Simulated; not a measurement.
# RhLa2In8, a composed functional: a self-consistent calculation at fixed positions

Program: an electronic-structure code (development build), plane waves with its own PAW datasets. The cell matches entry 4000241 of the Crystallography Open Database, at 0.975 times its volume per atom.

## Input

Lengths are in Å, energies in eV and positions fractional. Keys for the starting density, mixing and convergence are left out.

```yaml
crystal:
  lattice:
    - [4.658235, 0.0, 0.0]
    - [0.0, 4.658235, 0.0]
    - [0.0, 0.0, 12.239517]
  atoms:
    - { symbol: Rh, position: [0.0, 0.0, 0.0] }
    - { symbol: La, position: [0.0, 0.0, 0.30627] }
    - { symbol: La, position: [0.0, 0.0, 0.69373] }
    - { symbol: In, position: [0.5, 0.0, 0.5] }
    - { symbol: In, position: [0.0, 0.5, 0.5] }
    - { symbol: In, position: [0.5, 0.0, 0.11788] }
    - { symbol: In, position: [0.0, 0.5, 0.11788] }
    - { symbol: In, position: [0.5, 0.0, 0.88212] }
    - { symbol: In, position: [0.0, 0.5, 0.88212] }
    - { symbol: In, position: [0.5, 0.5, 0.30368] }
    - { symbol: In, position: [0.5, 0.5, 0.69632] }
kpoints:
  mp_grid: { grid: [4, 4, 2], shift: [0.0, 0.0, 0.0] }
magnetization:
  spin_polarized: false
scf:
  occupations: { method: fermi_dirac }
  lower_state_search: "off"
hamiltonian:
  pseudopotentials: { kind: paw }
  xc: { exchange: r2scan, correlation: pbe }
basis:
  ecutwfc: 500
```

## Result

- Free energy: -63840.7779 eV per cell, -5803.7071 eV per atom (its zero depends on the PAW datasets)
- Energy extrapolated to zero smearing: -63840.7141 eV per cell
- Valence electrons: 143
- k-points at the start of the run: 12
- Spin: not polarised

Electrons near each atom are the smooth valence density's integral over a sphere (radii in Å: Rh 1.40, La 1.40, In 1.40). The spheres may overlap, only waves up to 11 Å⁻¹ are summed, and the values aren't ionic charges.

| Atom | Electrons |
|---|---|
| Rh 1 | 16.40 |
| La 2 | 8.30 |
| La 3 | 8.30 |
| In 4 | 11.46 |
| In 5 | 11.46 |
| In 6 | 11.52 |
| In 7 | 11.52 |
| In 8 | 11.52 |
| In 9 | 11.52 |
| In 10 | 11.48 |
| In 11 | 11.48 |

Long-wave Fourier components of the smooth valence density, as its integral over the cell times exp(-iG·r), in electrons:

| h k l | d, Å | Re | Im |
|---|---|---|---|
| 0 0 1 | 12.239 | 13.0 | 0.00 |
| 0 0 2 | 6.120 | 11.3 | 0.00 |
| 0 1 0 | 4.658 | 7.73 | 0.00 |
| 1 0 0 | 4.658 | 7.73 | 0.00 |
| 0 1 1 | 4.354 | 15.6 | 0.00 |
| 0 1 -1 | 4.354 | 15.6 | 0.00 |
| 1 0 1 | 4.354 | 15.6 | 0.00 |
| 1 0 -1 | 4.354 | 15.6 | 0.00 |
| 0 0 3 | 4.080 | -1.87 | 0.00 |
| 0 1 2 | 3.707 | 18.3 | 0.00 |
| 0 1 -2 | 3.707 | 18.3 | 0.00 |
| 1 0 2 | 3.707 | 18.3 | 0.00 |
| 1 0 -2 | 3.707 | 18.3 | 0.00 |
| 1 1 0 | 3.294 | -12.0 | 0.00 |

This state isn't known to be the ground state.
